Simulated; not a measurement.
# SnP2As2S6, a composed functional: a self-consistent calculation at fixed positions

Program: an electronic-structure code (development build), plane waves with its own PAW datasets. The cell is a known structure type with other elements put in, at an estimated volume. It was generated, and needn't be a real material.

## Input

Lengths are in Å, energies in eV and positions fractional. Keys for the starting density, mixing and convergence are left out.

```yaml
crystal:
  lattice:
    - [6.38509, 0.0, 0.0]
    - [-3.192545, 5.529651, 0.0]
    - [0.0, 0.0, 6.847723]
  atoms:
    - { symbol: Sn, position: [0.0, 0.0, 0.0] }
    - { symbol: P, position: [0.33333, 0.66667, 0.3823] }
    - { symbol: P, position: [0.66667, 0.33333, 0.6177] }
    - { symbol: As, position: [0.33333, 0.66667, 0.9266] }
    - { symbol: As, position: [0.66667, 0.33333, 0.0734] }
    - { symbol: S, position: [0.2051, 0.3346, 0.7684] }
    - { symbol: S, position: [0.6654, 0.8705, 0.7684] }
    - { symbol: S, position: [0.1295, 0.7949, 0.7684] }
    - { symbol: S, position: [0.7949, 0.6654, 0.2316] }
    - { symbol: S, position: [0.3346, 0.1295, 0.2316] }
    - { symbol: S, position: [0.8705, 0.2051, 0.2316] }
kpoints:
  mp_grid: { grid: [3, 3, 3], shift: [0.0, 0.0, 0.0] }
magnetization:
  spin_polarized: false
scf:
  occupations: { method: fermi_dirac }
  lower_state_search: "off"
hamiltonian:
  pseudopotentials: { kind: paw }
  xc: { exchange: r2scan, correlation: pbe }
basis:
  ecutwfc: 500
```

## Result

- Free energy: -22713.2957 eV per cell, -2064.8451 eV per atom (its zero depends on the PAW datasets)
- Energy extrapolated to zero smearing: -22713.1260 eV per cell
- Valence electrons: 90
- k-points at the start of the run: 8
- Spin: not polarised

Electrons near each atom are the smooth valence density's integral over a sphere (radii in Å: Sn 1.40, P 1.39, As 1.40, S 1.32). The spheres may overlap, only waves up to 11 Å⁻¹ are summed, and the values aren't ionic charges.

| Atom | Electrons |
|---|---|
| Sn 1 | 12.50 |
| P 2 | 3.69 |
| P 3 | 3.69 |
| As 4 | 14.52 |
| As 5 | 14.52 |
| S 6 | 5.46 |
| S 7 | 5.46 |
| S 8 | 5.46 |
| S 9 | 5.46 |
| S 10 | 5.46 |
| S 11 | 5.46 |

Long-wave Fourier components of the smooth valence density, as its integral over the cell times exp(-iG·r), in electrons:

| h k l | d, Å | Re | Im |
|---|---|---|---|
| 0 0 1 | 6.848 | 34.1 | 0.00 |
| 1 0 0 | 5.530 | -0.81 | 0.00 |
| 0 1 0 | 5.530 | -0.81 | 0.00 |
| 1 -1 0 | 5.530 | -0.81 | 0.00 |
| 1 0 1 | 4.302 | 14.4 | 0.00 |
| 1 0 -1 | 4.302 | -10.1 | 0.00 |
| 0 1 1 | 4.302 | -10.1 | 0.00 |
| 0 1 -1 | 4.302 | 14.4 | 0.00 |
| 1 -1 1 | 4.302 | -10.1 | 0.00 |
| 1 -1 -1 | 4.302 | 14.4 | 0.00 |
| 0 0 2 | 3.424 | 3.78 | 0.00 |
| 1 1 0 | 3.192 | 26.5 | 0.00 |
| 2 -1 0 | 3.192 | 26.5 | 0.00 |
| 1 -2 0 | 3.192 | 26.5 | 0.00 |

This state isn't known to be the ground state.
